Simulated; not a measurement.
# FeSb, a composed functional: a self-consistent calculation at fixed positions

Program: an electronic-structure code (development build), plane waves with its own PAW datasets. The cell is a known structure type with other elements put in, at an estimated volume. It was generated, and needn't be a real material.

## Input

Lengths are in Å, energies in eV and positions fractional. Keys for the starting density, mixing and convergence are left out.

```yaml
crystal:
  lattice:
    - [0.0, 3.03890847, 3.03890847]
    - [3.03890847, 0.0, 3.03890847]
    - [3.03890847, 3.03890847, 0.0]
  atoms:
    - { symbol: Fe, position: [0.75, 0.75, 0.75], spin: 4.0 }
    - { symbol: Sb, position: [0.0, 0.0, 0.0] }
kpoints:
  mp_grid: { grid: [3, 3, 3], shift: [0, 0, 0] }
magnetization:
  spin_polarized: true
scf:
  occupations: { method: fermi_dirac }
hamiltonian:
  pseudopotentials: { kind: paw }
  xc: { preset: r2scan0, exx: 0.355 }
basis:
  ecutwfc: 500
```

## Result

The hybrid ran on the mesh above. Its free energy and density were then corrected to a 5×5×5 mesh, by adding the change that an r2SCAN run showed between the two meshes.

- Free energy: -10981.3853 eV per cell, -5490.6927 eV per atom (its zero depends on the PAW datasets)
- Valence electrons: 31
- Spin: collinear
- Total spin moment of the cell: about 3.0 μB

Electrons near each atom are the smooth valence density's integral over a sphere (radii in Å: Fe 1.40, Sb 1.40). The spheres may overlap, only waves up to 11 Å⁻¹ are summed, and the values aren't ionic charges. The spin moments are the program's own, from other spheres that don't overlap.

| Atom | Electrons | Spin moment, μB |
|---|---|---|
| Fe 1 | 15.17 | 3.49 |
| Sb 2 | 13.26 | -0.31 |

Long-wave Fourier components of the smooth valence density, as the integral over the cell of the density times exp(-iG·r), in electrons:

| h k l | d, Å | Re | Im |
|---|---|---|---|
| 0 0 1 | 3.509 | 10.0 | 12.2 |
| 0 1 0 | 3.509 | 10.0 | 12.2 |
| 1 0 0 | 3.509 | 10.0 | 12.2 |
| 1 1 1 | 3.509 | 10.0 | -12.2 |
| 0 1 1 | 3.039 | -2.51 | 0.00 |
| 1 0 1 | 3.039 | -2.37 | 0.00 |
| 1 1 0 | 3.039 | -2.37 | 0.00 |
| 0 1 -1 | 2.149 | 15.2 | 0.01 |
| 1 0 -1 | 2.149 | 15.4 | 0.00 |
| 1 1 2 | 2.149 | 15.4 | 0.00 |
| 1 2 1 | 2.149 | 15.4 | 0.00 |
| 1 -1 0 | 2.149 | 15.4 | 0.00 |
| 2 1 1 | 2.149 | 15.2 | 0.00 |
| 0 1 2 | 1.833 | 5.15 | -7.84 |

This state isn't known to be the ground state. The atoms' spin moments are those before the correction to the finer mesh.
